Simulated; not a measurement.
# FeCl3, r2SCAN: a self-consistent calculation at fixed positions

Program: an electronic-structure code (development build), plane waves with its own PAW datasets. The system is an isolated atom, molecule or cluster in a periodic box.

## Input

Lengths are in Å, energies in eV and positions fractional. Keys for the starting density, mixing and convergence are left out.

```yaml
crystal:
  lattice:
    - [11.810878, 0.0, 0.0]
    - [0.0, 11.4116, 0.0]
    - [0.0, 0.0, 10.244819]
  atoms:
    - { symbol: Fe, position: [0.526543112, 0.43906066, 0.420303939], spin: 4 }
    - { symbol: Cl, position: [0.357904753, 0.370427412, 0.486214776] }
    - { symbol: Cl, position: [0.642095247, 0.397983019, 0.587384642] }
    - { symbol: Cl, position: [0.511917056, 0.629572588, 0.412615358] }
kpoints:
  mp_grid: { grid: [1, 1, 1], shift: [0.0, 0.0, 0.0] }
magnetization:
  spin_polarized: true
scf:
  occupations: { method: fermi_dirac }
hamiltonian:
  pseudopotentials: { kind: paw }
  xc: r2scan
total_charge: 1
basis:
  ecutwfc: 500
```

## Result

- Free energy: -7730.8423 eV per cell, -1932.7106 eV per atom (its zero depends on the PAW datasets)
- Energy extrapolated to zero smearing: -7730.7959 eV per cell
- Valence electrons: 36
- k-points at the start of the run: 1
- Spin: collinear
- Total spin moment of the cell: about 5.8 μB

Electrons near each atom are the smooth valence density's integral over a sphere (radii in Å: Fe 1.40, Cl 1.28). The spheres may overlap, only waves up to 11 Å⁻¹ are summed, and the values aren't ionic charges. The spin moments are the program's own, from other spheres that don't overlap.

| Atom | Electrons | Spin moment, μB |
|---|---|---|
| Fe 1 | 15.14 | 3.72 |
| Cl 2 | 6.00 | 0.46 |
| Cl 3 | 6.01 | 0.45 |
| Cl 4 | 6.05 | 0.40 |

Long-wave Fourier components of the smooth valence density, as its integral over the cell times exp(-iG·r), in electrons:

| h k l | d, Å | Re | Im |
|---|---|---|---|
| 1 0 0 | 11.811 | -29.6 | 2.94 |
| 0 1 0 | 11.412 | -28.2 | -9.43 |
| 0 0 1 | 10.245 | -30.6 | -7.61 |
| 1 1 0 | 8.207 | 23.5 | 2.92 |
| 1 -1 0 | 8.207 | 23.7 | -9.11 |
| 1 0 1 | 7.739 | 23.6 | 6.45 |
| 1 0 -1 | 7.739 | 26.7 | -10.1 |
| 0 1 1 | 7.623 | 25.3 | 14.9 |
| 0 1 -1 | 7.623 | 22.7 | 2.16 |
| 1 1 1 | 6.405 | -19.3 | -8.79 |
| 1 1 -1 | 6.405 | -19.9 | 2.07 |
| 1 -1 1 | 6.405 | -18.8 | -0.71 |
| 1 -1 -1 | 6.405 | -22.2 | 16.1 |
| 2 0 0 | 5.905 | 16.6 | -5.33 |

This state isn't known to be the ground state.
